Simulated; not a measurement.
# YSbNi, PBE: a self-consistent calculation at fixed positions

Program: an electronic-structure code (development build), plane waves with its own PAW datasets. The cell is disordered. It was generated, and needn't be a real material.

## Input

Lengths are in Å, energies in eV and positions fractional. Keys for the starting density, mixing and convergence are left out.

```yaml
crystal:
  lattice:
    - [3.491462, 0.516728, -1.178798]
    - [-0.622496, 4.346528, -0.661261]
    - [0.045407, -0.163543, 4.276913]
  atoms:
    - { symbol: "Y", position: [0.804262, 0.30928, 0.142996] }
    - { symbol: Sb, position: [0.479142, 0.646654, 0.619238] }
    - { symbol: Ni, position: [0.289926, 0.835166, 0.103008] }
kpoints:
  mp_grid: { grid: [5, 4, 5], shift: [0.5, 0.5, 0.5] }
magnetization:
  spin_polarized: false
scf:
  occupations: { method: methfessel_paxton, width: 0.2539 }
  lower_state_search: "off"
hamiltonian:
  pseudopotentials: { kind: paw }
  xc: pbe
basis:
  ecutwfc: 420
```

## Result

- Free energy: -16173.3660 eV per cell, -5391.1220 eV per atom (its zero depends on the PAW datasets)
- Energy extrapolated to zero smearing: -16173.3634 eV per cell
- Valence electrons: 44
- k-points at the start of the run: 50
- Spin: not polarised

Electrons near each atom are the smooth valence density's integral over a sphere (radii in Å: Y 1.40, Sb 1.40, Ni 1.38). The spheres may overlap, only waves up to 11 Å⁻¹ are summed, and the values aren't ionic charges.

| Atom | Electrons |
|---|---|
| Y 1 | 9.01 |
| Sb 2 | 13.47 |
| Ni 3 | 17.84 |

Long-wave Fourier components of the smooth valence density, as the integral over the cell of the density times exp(-iG·r), in electrons:

| h k l | d, Å | Re | Im |
|---|---|---|---|
| 0 1 0 | 4.361 | -1.61 | 15.7 |
| 0 0 1 | 4.000 | 8.52 | -7.24 |
| 1 0 0 | 3.535 | -11.6 | -9.67 |
| 0 1 -1 | 3.256 | 10.6 | 7.50 |
| 1 0 -1 | 3.179 | 8.37 | -1.03 |
| 1 -1 0 | 2.756 | -13.1 | 3.29 |
| 1 1 -1 | 2.755 | 9.28 | -0.65 |
| 1 1 0 | 2.736 | 18.5 | -18.1 |
| 0 1 1 | 2.713 | 6.75 | -4.55 |
| 1 -1 -1 | 2.416 | -7.97 | -19.8 |
| 1 0 1 | 2.318 | -0.04 | -10.1 |
| 0 2 0 | 2.181 | -9.47 | 5.88 |
| 1 -1 1 | 2.147 | -18.5 | 4.62 |
| 0 2 -1 | 2.079 | -15.7 | 9.30 |

This state isn't known to be the ground state. Spin polarisation was switched off, and a magnetic state may lie much lower.
